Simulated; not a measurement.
# Cl2Y2, PBE: a self-consistent calculation at fixed positions

Program: an electronic-structure code (development build), plane waves with its own PAW datasets. The cell matches entry 4344519 of the Crystallography Open Database, at 1.022 times its volume per atom.

## Input

Lengths are in Å, energies in eV and positions fractional. Keys for the starting density, mixing and convergence are left out.

```yaml
crystal:
  lattice:
    - [3.779893, 0.0, 0.0]
    - [-1.889946, 3.273486, 0.0]
    - [0.0, -2.182321, 9.242469]
  atoms:
    - { symbol: Cl, position: [0.3883, 0.7766, 0.1649] }
    - { symbol: Cl, position: [0.6117, 0.2234, 0.8351] }
    - { symbol: "Y", position: [0.21683, 0.43366, 0.65049] }
    - { symbol: "Y", position: [0.78317, 0.56634, 0.34951] }
kpoints:
  mp_grid: { grid: [6, 6, 2], shift: [0.0, 0.5, 0.5] }
magnetization:
  spin_polarized: false
scf:
  occupations: { method: fermi_dirac }
  lower_state_search: "off"
hamiltonian:
  pseudopotentials: { kind: paw }
  xc: pbe
basis:
  ecutwfc: 420
```

## Result

- Free energy: -9862.3140 eV per cell, -2465.5785 eV per atom (its zero depends on the PAW datasets)
- Energy extrapolated to zero smearing: -9862.2173 eV per cell
- Valence electrons: 36
- k-points at the start of the run: 21
- Spin: not polarised

Electrons near each atom are the smooth valence density's integral over a sphere (radii in Å: Cl 1.28, Y 1.40). The spheres may overlap, only waves up to 11 Å⁻¹ are summed, and the values aren't ionic charges.

| Atom | Electrons |
|---|---|
| Cl 1 | 6.25 |
| Cl 2 | 6.25 |
| Y 3 | 8.81 |
| Y 4 | 8.81 |

Long-wave Fourier components of the smooth valence density, as its integral over the cell times exp(-iG·r), in electrons:

| h k l | d, Å | Re | Im |
|---|---|---|---|
| 0 0 1 | 9.242 | -5.05 | 0.00 |
| 0 0 2 | 4.621 | -9.54 | 0.00 |
| 1 0 0 | 3.251 | -3.60 | 0.00 |
| 0 1 -1 | 3.251 | -3.60 | 0.00 |
| 1 -1 0 | 3.251 | -3.60 | 0.00 |
| 0 1 0 | 3.186 | -8.84 | 0.00 |
| 1 0 -1 | 3.186 | -8.84 | 0.00 |
| 1 -1 1 | 3.186 | -8.84 | 0.00 |
| 0 0 3 | 3.081 | 2.92 | 0.00 |
| 0 1 -2 | 2.960 | 0.37 | 0.00 |
| 1 0 1 | 2.960 | 0.37 | 0.00 |
| 1 -1 -1 | 2.960 | 0.37 | 0.00 |
| 0 1 1 | 2.819 | 14.3 | 0.00 |
| 1 0 -2 | 2.819 | 14.3 | 0.00 |

This state isn't known to be the ground state.
